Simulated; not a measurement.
# Sr2Se2O6, r2SCAN: a self-consistent calculation at fixed positions

Program: an electronic-structure code (development build), plane waves with its own PAW datasets. The cell matches entry 2213989 of the Crystallography Open Database, at 1.030 times its volume per atom.

## Input

Lengths are in Å, energies in eV and positions fractional. Keys for the starting density, mixing and convergence are left out.

```yaml
crystal:
  lattice:
    - [6.635424, 0.0, 0.0]
    - [0.0, 5.52925, 0.0]
    - [-1.346879, 0.0, 4.292898]
  atoms:
    - { symbol: Sr, position: [0.7016, 0.25, 0.3473] }
    - { symbol: Sr, position: [0.2984, 0.75, 0.6527] }
    - { symbol: Se, position: [0.1566, 0.25, 0.0639] }
    - { symbol: Se, position: [0.8434, 0.75, 0.9361] }
    - { symbol: O, position: [0.1081, 0.25, 0.6735] }
    - { symbol: O, position: [0.8919, 0.75, 0.3265] }
    - { symbol: O, position: [0.3287, 0.4855, 0.1743] }
    - { symbol: O, position: [0.6713, 0.9855, 0.8257] }
    - { symbol: O, position: [0.6713, 0.5145, 0.8257] }
    - { symbol: O, position: [0.3287, 0.0145, 0.1743] }
kpoints:
  mp_grid: { grid: [3, 3, 4], shift: [0.5, 0.0, 0.0] }
magnetization:
  spin_polarized: false
scf:
  occupations: { method: fermi_dirac }
  lower_state_search: "off"
hamiltonian:
  pseudopotentials: { kind: paw }
  xc: r2scan
total_charge: 1
basis:
  ecutwfc: 500
```

## Result

- Free energy: -21488.7482 eV per cell, -2148.8748 eV per atom (its zero depends on the PAW datasets)
- Energy extrapolated to zero smearing: -21488.6684 eV per cell
- Valence electrons: 87
- k-points at the start of the run: 14
- Spin: not polarised

Electrons near each atom are the smooth valence density's integral over a sphere (radii in Å: Sr 1.40, Se 1.40, O 0.95). The spheres may overlap, only waves up to 11 Å⁻¹ are summed, and the values aren't ionic charges.

| Atom | Electrons |
|---|---|
| Sr 1 | 7.93 |
| Sr 2 | 7.93 |
| Se 3 | 16.76 |
| Se 4 | 16.76 |
| O 5 | 5.73 |
| O 6 | 5.73 |
| O 7 | 5.73 |
| O 8 | 5.73 |
| O 9 | 5.73 |
| O 10 | 5.73 |

Long-wave Fourier components of the smooth valence density, as its integral over the cell times exp(-iG·r), in electrons:

| h k l | d, Å | Re | Im |
|---|---|---|---|
| 1 0 0 | 6.331 | 8.96 | 0.00 |
| 0 0 1 | 4.293 | 20.6 | 0.00 |
| 1 0 -1 | 4.182 | 15.4 | 0.00 |
| 1 1 0 | 4.165 | -16.9 | 0.00 |
| 1 -1 0 | 4.165 | 16.9 | 0.00 |
| 0 1 1 | 3.391 | -10.6 | 0.00 |
| 0 1 -1 | 3.391 | 10.6 | 0.00 |
| 1 1 -1 | 3.335 | -25.8 | 0.00 |
| 1 -1 -1 | 3.335 | 25.8 | 0.00 |
| 2 0 0 | 3.166 | -24.7 | 0.00 |
| 1 0 1 | 3.143 | -3.36 | 0.00 |
| 2 0 -1 | 3.015 | -17.6 | 0.00 |
| 0 2 0 | 2.765 | -20.3 | 0.00 |
| 2 1 0 | 2.747 | -30.1 | 0.00 |

This state isn't known to be the ground state.
